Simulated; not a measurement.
# Sr2O6NH3, r2SCAN: a self-consistent calculation at fixed positions

Program: an electronic-structure code (development build), plane waves with its own PAW datasets. The cell is a slab in vacuum. It was generated, and needn't be a real material.

## Input

Lengths are in Å, energies in eV and positions fractional. Keys for the starting density, mixing and convergence are left out.

```yaml
crystal:
  lattice:
    - [3.526932, 0.0, 0.0]
    - [0.150304, 6.624293, 0.0]
    - [0.0, 0.0, 22.15268976]
  atoms:
    - { symbol: Sr, position: [0.98838, 0.853419, 0.47509053] }
    - { symbol: Sr, position: [0.011808, 0.367436, 0.39001049] }
    - { symbol: O, position: [0.028577, 0.452345, 0.61629942] }
    - { symbol: O, position: [0.035586, 0.453302, 0.51641124] }
    - { symbol: O, position: [0.065258, 0.160228, 0.56621826] }
    - { symbol: "N", position: [0.027405, 0.370546, 0.57012768] }
    - { symbol: O, position: [0.548166, 0.801336, 0.56472362] }
    - { symbol: O, position: [0.523564, 0.14011, 0.44648419] }
    - { symbol: O, position: [0.508747, 0.662922, 0.42514525] }
    - { symbol: H, position: [0.504261, 0.670468, 0.57279197] }
    - { symbol: H, position: [0.494979, 0.219639, 0.48502142] }
    - { symbol: H, position: [0.519614, 0.718916, 0.38370058] }
kpoints:
  mp_grid: { grid: [5, 3, 1], shift: [0.0, 0.0, 0.0] }
magnetization:
  spin_polarized: false
scf:
  occupations: { method: methfessel_paxton, width: 0.1826 }
  lower_state_search: "off"
hamiltonian:
  pseudopotentials: { kind: paw }
  xc: r2scan
efield:
  axis: 3
  dipole_correction: true
basis:
  ecutwfc: 500
```

## Result

- Free energy: -10952.0650 eV per cell, -912.6721 eV per atom (its zero depends on the PAW datasets)
- Energy extrapolated to zero smearing: -10952.0626 eV per cell
- Valence electrons: 64
- k-points at the start of the run: 8
- Spin: not polarised

Electrons near each atom are the smooth valence density's integral over a sphere (radii in Å: Sr 1.40, O 0.95, N 1.02, H 0.66). The spheres may overlap, only waves up to 11 Å⁻¹ are summed, and the values aren't ionic charges.

| Atom | Electrons |
|---|---|
| Sr 1 | 8.07 |
| Sr 2 | 7.97 |
| O 3 | 6.12 |
| O 4 | 5.90 |
| O 5 | 5.67 |
| N 6 | 6.52 |
| O 7 | 5.76 |
| O 8 | 5.81 |
| O 9 | 5.83 |
| H 10 | 1.25 |
| H 11 | 0.94 |
| H 12 | 1.02 |

Long-wave Fourier components of the smooth valence density, as its integral over the cell times exp(-iG·r), in electrons:

| h k l | d, Å | Re | Im |
|---|---|---|---|
| 0 0 1 | 22.153 | -56.6 | -1.09 |
| 0 0 2 | 11.076 | 37.7 | 1.09 |
| 0 0 3 | 7.384 | -15.2 | -0.22 |
| 0 1 0 | 6.624 | -9.02 | -4.03 |
| 0 1 1 | 6.347 | 6.87 | 1.96 |
| 0 1 -1 | 6.347 | 5.82 | 3.25 |
| 0 1 2 | 5.685 | -1.38 | 2.11 |
| 0 1 -2 | 5.685 | 1.53 | -0.59 |
| 0 0 4 | 5.538 | -3.28 | -0.62 |
| 0 1 3 | 4.931 | -3.78 | -6.11 |
| 0 1 -3 | 4.931 | -9.16 | -2.00 |
| 0 0 5 | 4.431 | 13.5 | 0.85 |
| 0 1 4 | 4.249 | 5.60 | 8.25 |
| 0 1 -4 | 4.249 | 13.0 | 2.77 |

This state isn't known to be the ground state.
